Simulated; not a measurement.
# B10Lu5, a composed functional: a self-consistent calculation at fixed positions

Program: an electronic-structure code (development build), plane waves with its own PAW datasets. The cell is a slab in vacuum. It was generated, and needn't be a real material.

## Input

Lengths are in Å, energies in eV and positions fractional. Keys for the starting density, mixing and convergence are left out.

```yaml
crystal:
  lattice:
    - [3.974723, 0.0, 0.0]
    - [-0.151167, -3.259294, 0.0]
    - [0.0, 0.0, 29.6697152]
  atoms:
    - { symbol: B, position: [0.495331, 0.424752, 0.28648742] }
    - { symbol: B, position: [0.528509, 0.985374, 0.3787917] }
    - { symbol: B, position: [0.529269, 0.516997, 0.47105834] }
    - { symbol: B, position: [0.536991, 0.041602, 0.56257545] }
    - { symbol: B, position: [0.553803, 0.614853, 0.65360318] }
    - { symbol: B, position: [0.495701, 0.923315, 0.31840045] }
    - { symbol: B, position: [0.532889, 0.481504, 0.40983056] }
    - { symbol: B, position: [0.517817, 0.029665, 0.5036657] }
    - { symbol: B, position: [0.52575, 0.565595, 0.59271754] }
    - { symbol: B, position: [0.554783, 0.111665, 0.6853121] }
    - { symbol: Lu, position: [0.016484, 0.461141, 0.34866718] }
    - { symbol: Lu, position: [0.017356, 0.985093, 0.44040011] }
    - { symbol: Lu, position: [0.029314, 0.536439, 0.53345645] }
    - { symbol: Lu, position: [0.052571, 0.089251, 0.62364262] }
    - { symbol: Lu, position: [0.056523, 0.637901, 0.71351259] }
kpoints:
  mp_grid: { grid: [5, 6, 1], shift: [0.5, 0.5, 0.0] }
magnetization:
  spin_polarized: false
scf:
  occupations: { method: fermi_dirac }
  lower_state_search: "off"
hamiltonian:
  pseudopotentials: { kind: paw }
  xc: { exchange: r2scan, correlation: pbe }
efield:
  axis: 3
  dipole_correction: true
basis:
  ecutwfc: 500
```

## Result

- Free energy: -75278.8336 eV per cell, -5018.5889 eV per atom (its zero depends on the PAW datasets)
- Energy extrapolated to zero smearing: -75278.7446 eV per cell
- Valence electrons: 155
- k-points at the start of the run: 15
- Spin: not polarised

Electrons near each atom are the smooth valence density's integral over a sphere (radii in Å: B 1.15, Lu 1.40). The spheres may overlap, only waves up to 11 Å⁻¹ are summed, and the values aren't ionic charges.

| Atom | Electrons |
|---|---|
| B 1 | 2.43 |
| B 2 | 3.04 |
| B 3 | 3.01 |
| B 4 | 3.13 |
| B 5 | 3.04 |
| B 6 | 2.94 |
| B 7 | 3.04 |
| B 8 | 3.07 |
| B 9 | 3.08 |
| B 10 | 2.83 |
| Lu 11 | 23.00 |
| Lu 12 | 23.07 |
| Lu 13 | 23.09 |
| Lu 14 | 23.12 |
| Lu 15 | 22.89 |

Long-wave Fourier components of the smooth valence density, as the integral over the cell of the density times exp(-iG·r), in electrons:

| h k l | d, Å | Re | Im |
|---|---|---|---|
| 0 0 1 | 29.670 | -106 | 15.7 |
| 0 0 2 | 14.835 | 13.5 | -5.19 |
| 0 0 3 | 9.890 | 31.2 | -13.5 |
| 0 0 4 | 7.417 | -12.8 | 8.22 |
| 0 0 5 | 5.934 | -12.5 | 13.0 |
| 0 0 6 | 4.945 | 8.15 | -13.9 |
| 0 0 7 | 4.239 | 5.39 | -10.1 |
| 1 0 0 | 3.970 | 76.5 | -17.7 |
| 1 0 1 | 3.935 | -44.4 | 23.3 |
| 1 0 -1 | 3.935 | -61.0 | -2.52 |
| 1 0 2 | 3.836 | 1.07 | -0.93 |
| 1 0 -2 | 3.836 | 14.1 | 5.49 |
| 0 0 8 | 3.709 | -4.68 | 20.2 |
| 1 0 3 | 3.685 | 14.1 | -19.0 |

This state isn't known to be the ground state.
